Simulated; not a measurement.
# O8Ta2In2, a composed functional: a self-consistent calculation at fixed positions

Program: an electronic-structure code (development build), plane waves with its own PAW datasets. The cell matches entry 4329321 of the Crystallography Open Database, at 1.022 times its volume per atom.

## Input

Lengths are in Å, energies in eV and positions fractional. Keys for the starting density, mixing and convergence are left out.

```yaml
crystal:
  lattice:
    - [4.8652, 0.0, 0.0]
    - [0.0, 5.816916, 0.0]
    - [-0.129188, 0.0, 5.192853]
  atoms:
    - { symbol: O, position: [0.23977, 0.11908, 0.59863] }
    - { symbol: O, position: [0.76023, 0.11908, 0.90137] }
    - { symbol: O, position: [0.76023, 0.88092, 0.40137] }
    - { symbol: O, position: [0.23977, 0.88092, 0.09863] }
    - { symbol: O, position: [0.28482, 0.39701, 0.06319] }
    - { symbol: O, position: [0.71518, 0.39701, 0.43681] }
    - { symbol: O, position: [0.71518, 0.60299, 0.93681] }
    - { symbol: O, position: [0.28482, 0.60299, 0.56319] }
    - { symbol: Ta, position: [0.5, 0.67397, 0.25] }
    - { symbol: Ta, position: [0.5, 0.32603, 0.75] }
    - { symbol: In, position: [0.0, 0.17845, 0.25] }
    - { symbol: In, position: [0.0, 0.82155, 0.75] }
kpoints:
  mp_grid: { grid: [4, 3, 4], shift: [0.0, 0.0, 0.0] }
magnetization:
  spin_polarized: false
scf:
  occupations: { method: gaussian, width: 0.0548 }
  lower_state_search: "off"
hamiltonian:
  pseudopotentials: { kind: paw }
  xc: { exchange: b88, correlation: pbe }
basis:
  ecutwfc: 420
```

## Result

- Free energy: -35728.6987 eV per cell, -2977.3916 eV per atom (its zero depends on the PAW datasets)
- Energy extrapolated to zero smearing: -35728.6987 eV per cell
- Valence electrons: 100
- k-points at the start of the run: 20
- Spin: not polarised

Electrons near each atom are the smooth valence density's integral over a sphere (radii in Å: O 0.95, Ta 1.40, In 1.40). The spheres may overlap, only waves up to 11 Å⁻¹ are summed, and the values aren't ionic charges.

| Atom | Electrons |
|---|---|
| O 1 | 5.77 |
| O 2 | 5.77 |
| O 3 | 5.77 |
| O 4 | 5.77 |
| O 5 | 5.78 |
| O 6 | 5.78 |
| O 7 | 5.78 |
| O 8 | 5.78 |
| Ta 9 | 11.83 |
| Ta 10 | 11.83 |
| In 11 | 11.57 |
| In 12 | 11.57 |

Long-wave Fourier components of the smooth valence density, as its integral over the cell times exp(-iG·r), in electrons:

| h k l | d, Å | Re | Im |
|---|---|---|---|
| 0 1 0 | 5.817 | -1.56 | 0.00 |
| 1 0 0 | 4.864 | -2.10 | 0.00 |
| 0 1 1 | 3.874 | 1.62 | 0.00 |
| 0 1 -1 | 3.874 | -1.62 | 0.00 |
| 1 1 0 | 3.731 | 19.2 | 0.00 |
| 1 -1 0 | 3.731 | 19.2 | 0.00 |
| 1 1 -1 | 3.058 | 24.0 | 0.00 |
| 1 -1 -1 | 3.058 | -24.0 | 0.00 |
| 1 1 1 | 3.003 | -23.2 | 0.00 |
| 1 -1 1 | 3.003 | 23.2 | 0.00 |
| 0 2 0 | 2.909 | -10.1 | 0.00 |
| 0 0 2 | 2.596 | -7.25 | 0.00 |
| 0 2 1 | 2.538 | -3.53 | 0.00 |
| 0 2 -1 | 2.538 | 3.53 | 0.00 |

This state isn't known to be the ground state.
